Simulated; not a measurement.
# O6Cr2, PBEsol with spin-orbit coupling: a self-consistent calculation at fixed positions

Program: an electronic-structure code (development build), plane waves with its own PAW datasets. The cell is strained, with displaced atoms. It was generated, and needn't be a real material.

## Input

Lengths are in Å, energies in eV and positions fractional. Keys for the starting density, mixing and convergence are left out.

```yaml
crystal:
  lattice:
    - [2.35047542, 4.24704474, 0.06887029]
    - [2.45017985, -4.30284519, -0.06903082]
    - [0.0001925, -0.09255183, -5.68200575]
  atoms:
    - { symbol: O, position: [0.13837713, 0.45748927, 0.75076554] }
    - { symbol: O, position: [0.46115406, 0.14542042, 0.25528108] }
    - { symbol: Cr, position: [0.90115657, 0.09872577, 0.74785961], spin: 3, spin_axis: [3.0e-05, -0.01629, -0.99987] }
    - { symbol: Cr, position: [0.1078339, 0.90482121, 0.25048504], spin: 3, spin_axis: [3.0e-05, -0.01629, -0.99987] }
    - { symbol: O, position: [0.88546965, 0.88677779, 0.99604093] }
    - { symbol: O, position: [0.87785563, 0.88053722, 0.50065393] }
    - { symbol: O, position: [0.66233623, 0.21179025, 0.75073017] }
    - { symbol: O, position: [0.20907427, 0.66592205, 0.25072186] }
kpoints:
  mp_grid: { grid: [4, 4, 3], shift: [0.5, 0.0, 0.5] }
magnetization:
  noncollinear: true
  spin_orbit: true
scf:
  occupations: { method: fermi_dirac }
hamiltonian:
  pseudopotentials: { kind: paw_fr }
  xc: pbesol
basis:
  ecutwfc: 420
```

## Result

- Free energy: -10057.9367 eV per cell, -1257.2421 eV per atom (its zero depends on the PAW datasets)
- Energy extrapolated to zero smearing: -10057.9359 eV per cell
- Valence electrons: 64
- k-points at the start of the run: 48
- Spin: spinor wavefunctions, with every site's spin moment under 0.01 μB

Electrons near each atom are the smooth valence density's integral over a sphere (radii in Å: O 0.95, Cr 1.40). The spheres may overlap, only waves up to 11 Å⁻¹ are summed, and the values aren't ionic charges.

| Atom | Electrons |
|---|---|
| O 1 | 5.73 |
| O 2 | 5.80 |
| Cr 3 | 17.19 |
| Cr 4 | 17.33 |
| O 5 | 5.76 |
| O 6 | 5.70 |
| O 7 | 5.74 |
| O 8 | 5.80 |

Long-wave Fourier components of the smooth valence density, as its integral over the cell times exp(-iG·r), in electrons:

| h k l | d, Å | Re | Im |
|---|---|---|---|
| 0 0 1 | 5.680 | -0.36 | 0.20 |
| 1 -1 0 | 4.272 | 2.97 | -0.22 |
| 0 1 0 | 4.227 | 22.3 | 0.74 |
| 1 0 0 | 4.144 | 21.7 | 0.76 |
| 1 -1 -1 | 3.469 | 24.9 | -0.41 |
| 0 1 1 | 3.417 | 17.3 | -3.99 |
| 1 0 -1 | 3.374 | 18.2 | -4.54 |
| 0 1 -1 | 3.366 | -17.4 | 3.95 |
| 1 -1 1 | 3.362 | -24.5 | 0.43 |
| 1 0 1 | 3.322 | -17.7 | 4.18 |
| 0 0 2 | 2.840 | -26.1 | 0.40 |
| 1 -2 0 | 2.475 | 6.27 | -13.1 |
| 2 -1 0 | 2.425 | 5.10 | 13.6 |
| 1 -1 -2 | 2.401 | 12.4 | 0.43 |

This state isn't known to be the ground state.
